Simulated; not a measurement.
# Er4Tl3Pd3B, a composed functional: a self-consistent calculation at fixed positions

Program: an electronic-structure code (development build), plane waves with its own PAW datasets. The cell is a stack of two films. It was generated, and needn't be a real material.

## Input

Lengths are in Å, energies in eV and positions fractional. Keys for the starting density, mixing and convergence are left out.

```yaml
crystal:
  lattice:
    - [3.986622, -0.047384, 0.017755]
    - [-0.056689, 4.68832, -0.042451]
    - [0.056785, -0.113485, 12.561864]
  atoms:
    - { symbol: Er, position: [0.075074, 0.210958, 0.109847] }
    - { symbol: Er, position: [0.117603, 0.75845, 0.326182] }
    - { symbol: Er, position: [0.126753, 0.211262, 0.558998] }
    - { symbol: Tl, position: [0.607099, 0.747355, 0.109135] }
    - { symbol: Tl, position: [0.632347, 0.252827, 0.324025] }
    - { symbol: Tl, position: [0.610974, 0.725079, 0.556321] }
    - { symbol: Pd, position: [0.679757, 0.082094, 0.887706] }
    - { symbol: Pd, position: [0.167098, 0.569506, 0.90852] }
    - { symbol: Pd, position: [0.162574, 0.070619, 0.754688] }
    - { symbol: Er, position: [0.64983, 0.558047, 0.752487] }
    - { symbol: B, position: [0.150065, 0.087283, 0.896171] }
kpoints:
  mp_grid: { grid: [5, 4, 2], shift: [0.5, 0.0, 0.0] }
magnetization:
  spin_polarized: false
scf:
  occupations: { method: fermi_dirac }
  lower_state_search: "off"
hamiltonian:
  pseudopotentials: { kind: paw }
  xc: { exchange: { pbe: 0.48, rpbe: 0.52 }, correlation: lda }
basis:
  ecutwfc: 420
```

## Result

- Free energy: -104574.4464 eV per cell, -9506.7679 eV per atom (its zero depends on the PAW datasets)
- Energy extrapolated to zero smearing: -104573.3746 eV per cell
- Valence electrons: 184
- k-points at the start of the run: 22
- Spin: not polarised

Electrons near each atom are the smooth valence density's integral over a sphere (radii in Å: Er 1.40, Tl 1.40, Pd 1.40, B 1.15). The spheres may overlap, only waves up to 11 Å⁻¹ are summed, and the values aren't ionic charges.

| Atom | Electrons |
|---|---|
| Er 1 | 20.11 |
| Er 2 | 20.09 |
| Er 3 | 20.18 |
| Tl 4 | 11.47 |
| Tl 5 | 11.50 |
| Tl 6 | 11.60 |
| Pd 7 | 17.79 |
| Pd 8 | 17.36 |
| Pd 9 | 17.86 |
| Er 10 | 20.25 |
| B 11 | 3.71 |

Long-wave Fourier components of the smooth valence density, as its integral over the cell times exp(-iG·r), in electrons:

| h k l | d, Å | Re | Im |
|---|---|---|---|
| 0 0 1 | 12.560 | 10.3 | 22.0 |
| 0 0 2 | 6.280 | -15.0 | 9.12 |
| 0 1 0 | 4.687 | 5.74 | -9.48 |
| 0 1 -1 | 4.417 | -6.78 | -0.23 |
| 0 1 1 | 4.365 | 7.45 | -7.34 |
| 0 0 3 | 4.187 | -10.9 | 0.88 |
| 1 0 0 | 3.986 | 19.1 | -12.6 |
| 1 0 1 | 3.808 | -4.97 | -6.47 |
| 1 0 -1 | 3.789 | 6.53 | 15.7 |
| 0 1 -2 | 3.789 | 19.6 | -7.29 |
| 0 1 2 | 3.724 | -14.1 | -13.1 |
| 1 0 2 | 3.378 | 3.74 | -11.6 |
| 1 0 -2 | 3.352 | 8.28 | -2.57 |
| 0 1 -3 | 3.151 | -7.29 | 15.4 |

This state isn't known to be the ground state.
